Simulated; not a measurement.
# Ni2ReCl, PBEsol: a self-consistent calculation at fixed positions

Program: an electronic-structure code (development build), plane waves with its own PAW datasets. The cell is a known structure type with other elements put in, at an estimated volume, with no exact symmetry. It was generated, and needn't be a real material.

## Input

Lengths are in Å, energies in eV and positions fractional. Keys for the starting density, mixing and convergence are left out.

```yaml
crystal:
  lattice:
    - [0.010227, 3.222683, 3.137453]
    - [3.028003, 0.113695, 3.033986]
    - [3.168853, 3.260066, -0.027155]
  atoms:
    - { symbol: Ni, position: [0.243108, 0.262302, 0.257828], spin: 1.17, spin_axis: [-0.22769, 0.32823, 0.91674] }
    - { symbol: Ni, position: [0.753346, 0.704218, 0.777396], spin: 1.17, spin_axis: [-0.33801, 0.07519, -0.93813] }
    - { symbol: Re, position: [0.529503, 0.483192, 0.483797] }
    - { symbol: Cl, position: [0.028339, 0.941229, 0.010524] }
kpoints:
  mp_grid: { grid: [5, 5, 5], shift: [0.0, 0.5, 0.0] }
magnetization:
  noncollinear: true
  spin_orbit: false
scf:
  occupations: { method: methfessel_paxton, width: 0.0798 }
hamiltonian:
  pseudopotentials: { kind: paw }
  xc: pbesol
basis:
  ecutwfc: 420
```

## Result

The moments were held by a constraint that the input above leaves out: spin_locking {"lock_directions": true}.

- Free energy: -23403.0607 eV per cell, -5850.7652 eV per atom (its zero depends on the PAW datasets)
- Energy extrapolated to zero smearing: -23403.0610 eV per cell
- Valence electrons: 58
- k-points at the start of the run: 63
- Spin: spinor wavefunctions
- Total spin moment of the cell: about (-0.5, 0.1, -1.4) μB

Electrons near each atom are the smooth valence density's integral over a sphere (radii in Å: Ni 1.38, Re 1.40, Cl 1.28). The spheres may overlap, only waves up to 11 Å⁻¹ are summed, and the values aren't ionic charges. The spin moments are the program's own, under a smooth weight round each atom that overlaps its neighbours', so an atom can show some of a neighbour's spin and they needn't add up to the total.

| Atom | Electrons | Spin moment (x, y, z), μB |
|---|---|---|
| Ni 1 | 17.56 | -0.01, 0.00, -0.02 |
| Ni 2 | 17.49 | -0.06, 0.01, -0.17 |
| Re 3 | 13.32 | -0.30, 0.07, -0.83 |
| Cl 4 | 6.16 | -0.01, 0.00, -0.04 |

Long-wave Fourier components of the smooth valence density, as its integral over the cell times exp(-iG·r), in electrons:

| h k l | d, Å | Re | Im |
|---|---|---|---|
| 0 0 1 | 3.687 | -3.70 | -1.49 |
| 1 1 1 | 3.641 | -2.92 | 0.33 |
| 1 0 0 | 3.629 | -4.44 | 1.06 |
| 0 1 0 | 3.470 | -10.7 | -0.08 |
| 1 0 1 | 3.181 | -15.5 | 1.16 |
| 1 1 0 | 3.096 | -15.2 | -3.20 |
| 0 1 1 | 3.088 | -15.7 | 2.97 |
| 1 1 2 | 2.272 | 30.5 | -1.61 |
| 2 1 1 | 2.248 | 30.3 | -0.62 |
| 1 0 -1 | 2.235 | 29.8 | 1.00 |
| 0 1 -1 | 2.191 | 28.3 | 5.46 |
| 1 -1 0 | 2.164 | 28.1 | -4.45 |
| 1 2 1 | 2.141 | 27.7 | 3.82 |
| 2 1 2 | 1.941 | -2.92 | 0.09 |
